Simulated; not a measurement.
# Fe2P2O7, revPBE: a self-consistent calculation at fixed positions

Program: an electronic-structure code (development build), plane waves with its own PAW datasets. The cell is strained, with displaced atoms. It was generated, and needn't be a real material.

## Input

Lengths are in Å, energies in eV and positions fractional. Keys for the starting density, mixing and convergence are left out.

```yaml
crystal:
  lattice:
    - [3.153348, 4.219191, -0.026434]
    - [3.530505, -4.225426, 0.01982]
    - [1.083074, 0.103544, -4.345062]
  atoms:
    - { symbol: Fe, position: [0.356691, 0.717694, 0.522971] }
    - { symbol: Fe, position: [0.704235, 0.305682, 0.497482] }
    - { symbol: P, position: [0.802407, 0.788943, 0.934378] }
    - { symbol: P, position: [0.192648, 0.186334, 0.111815] }
    - { symbol: O, position: [0.036874, 0.012736, 0.983466] }
    - { symbol: O, position: [0.347615, 0.363558, 0.798021] }
    - { symbol: O, position: [0.614308, 0.608719, 0.206074] }
    - { symbol: O, position: [0.942304, 0.626322, 0.764246] }
    - { symbol: O, position: [0.073455, 0.384664, 0.244624] }
    - { symbol: O, position: [0.613351, 0.902441, 0.714384] }
    - { symbol: O, position: [0.392595, 0.085358, 0.229885] }
kpoints:
  mp_grid: { grid: [4, 4, 4], shift: [0.5, 0.5, 0.5] }
magnetization:
  spin_polarized: false
scf:
  occupations: { method: cold, width: 0.1075 }
  lower_state_search: "off"
hamiltonian:
  pseudopotentials: { kind: paw }
  xc: revpbe
basis:
  ecutwfc: 420
```

## Result

- Free energy: -14458.7192 eV per cell, -1314.4290 eV per atom (its zero depends on the PAW datasets)
- Energy extrapolated to zero smearing: -14458.7323 eV per cell
- Valence electrons: 84
- k-points at the start of the run: 32
- Spin: not polarised

Electrons near each atom are the smooth valence density's integral over a sphere (radii in Å: Fe 1.40, P 1.39, O 0.95). The spheres may overlap, only waves up to 11 Å⁻¹ are summed, and the values aren't ionic charges.

| Atom | Electrons |
|---|---|
| Fe 1 | 15.57 |
| Fe 2 | 15.25 |
| P 3 | 9.23 |
| P 4 | 11.29 |
| O 5 | 6.28 |
| O 6 | 5.87 |
| O 7 | 5.91 |
| O 8 | 5.91 |
| O 9 | 5.90 |
| O 10 | 5.78 |
| O 11 | 5.98 |

Long-wave Fourier components of the smooth valence density, as the integral over the cell of the density times exp(-iG·r), in electrons:

| h k l | d, Å | Re | Im |
|---|---|---|---|
| 0 1 0 | 5.270 | -6.88 | 0.08 |
| 1 0 0 | 5.015 | -10.9 | -0.10 |
| 0 0 1 | 4.343 | -13.5 | 1.51 |
| 1 -1 0 | 4.220 | -5.40 | 1.70 |
| 0 1 1 | 3.694 | 0.25 | -1.02 |
| 1 0 1 | 3.680 | 12.6 | -4.12 |
| 1 1 0 | 3.238 | 5.39 | -7.35 |
| 0 1 -1 | 3.090 | 17.4 | -1.75 |
| 1 -1 1 | 3.073 | 24.0 | -4.88 |
| 1 0 -1 | 2.992 | 17.2 | -4.58 |
| 1 -1 -1 | 2.983 | 27.4 | -3.95 |
| 1 1 1 | 2.965 | -31.9 | 4.84 |
| 0 2 0 | 2.635 | -11.7 | 1.94 |
| 1 -2 0 | 2.630 | 15.7 | -1.17 |

This state isn't known to be the ground state. Spin polarisation was switched off, and a magnetic state may lie much lower.
